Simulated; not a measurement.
# In2LaH2, r2SCAN: a self-consistent calculation at fixed positions

Program: an electronic-structure code (development build), plane waves with its own PAW datasets. The cell is a known structure type with other elements put in, at an estimated volume. It was generated, and needn't be a real material.

## Input

Lengths are in Å, energies in eV and positions fractional. Keys for the starting density, mixing and convergence are left out.

```yaml
crystal:
  lattice:
    - [0.0, 4.403805, 0.0]
    - [4.403805, 0.0, 0.0]
    - [2.201902, 2.201902, -5.650968]
  atoms:
    - { symbol: In, position: [0.75, 0.25, 0.5] }
    - { symbol: In, position: [0.25, 0.75, 0.5] }
    - { symbol: La, position: [0.0, 0.0, 0.0] }
    - { symbol: H, position: [0.378, 0.378, 0.244] }
    - { symbol: H, position: [0.622, 0.622, 0.756] }
kpoints:
  mp_grid: { grid: [5, 5, 3], shift: [0.0, 0.0, 0.5] }
magnetization:
  spin_polarized: false
scf:
  occupations: { method: fermi_dirac, width: 0.0687 }
  lower_state_search: "off"
hamiltonian:
  pseudopotentials: { kind: paw }
  xc: r2scan
basis:
  ecutwfc: 500
```

## Result

- Free energy: -17518.8349 eV per cell, -3503.7670 eV per atom (its zero depends on the PAW datasets)
- Energy extrapolated to zero smearing: -17518.8085 eV per cell
- Valence electrons: 39
- k-points at the start of the run: 24
- Spin: not polarised

Electrons near each atom are the smooth valence density's integral over a sphere (radii in Å: In 1.40, La 1.40, H 0.66). The spheres may overlap, only waves up to 11 Å⁻¹ are summed, and the values aren't ionic charges.

| Atom | Electrons |
|---|---|
| In 1 | 11.42 |
| In 2 | 11.42 |
| La 3 | 8.07 |
| H 4 | 0.51 |
| H 5 | 0.51 |

Long-wave Fourier components of the smooth valence density, as its integral over the cell times exp(-iG·r), in electrons:

| h k l | d, Å | Re | Im |
|---|---|---|---|
| 0 0 1 | 5.651 | -13.9 | 0.00 |
| 0 1 0 | 4.103 | 4.73 | 0.00 |
| 0 1 1 | 4.103 | 4.74 | 0.00 |
| 1 0 0 | 4.103 | 4.73 | 0.00 |
| 1 0 1 | 4.103 | 4.74 | 0.00 |
| 1 1 1 | 3.114 | -9.96 | 0.00 |
| 1 -1 0 | 3.114 | -9.96 | 0.00 |
| 0 1 2 | 2.863 | 4.43 | 0.00 |
| 1 0 2 | 2.863 | 4.43 | 0.00 |
| 0 1 -1 | 2.863 | 4.43 | 0.00 |
| 1 0 -1 | 2.863 | 4.43 | 0.00 |
| 0 0 2 | 2.825 | 16.3 | 0.00 |
| 1 1 2 | 2.727 | 17.2 | 0.00 |
| 1 -1 1 | 2.727 | 17.2 | 0.00 |

This state isn't known to be the ground state.
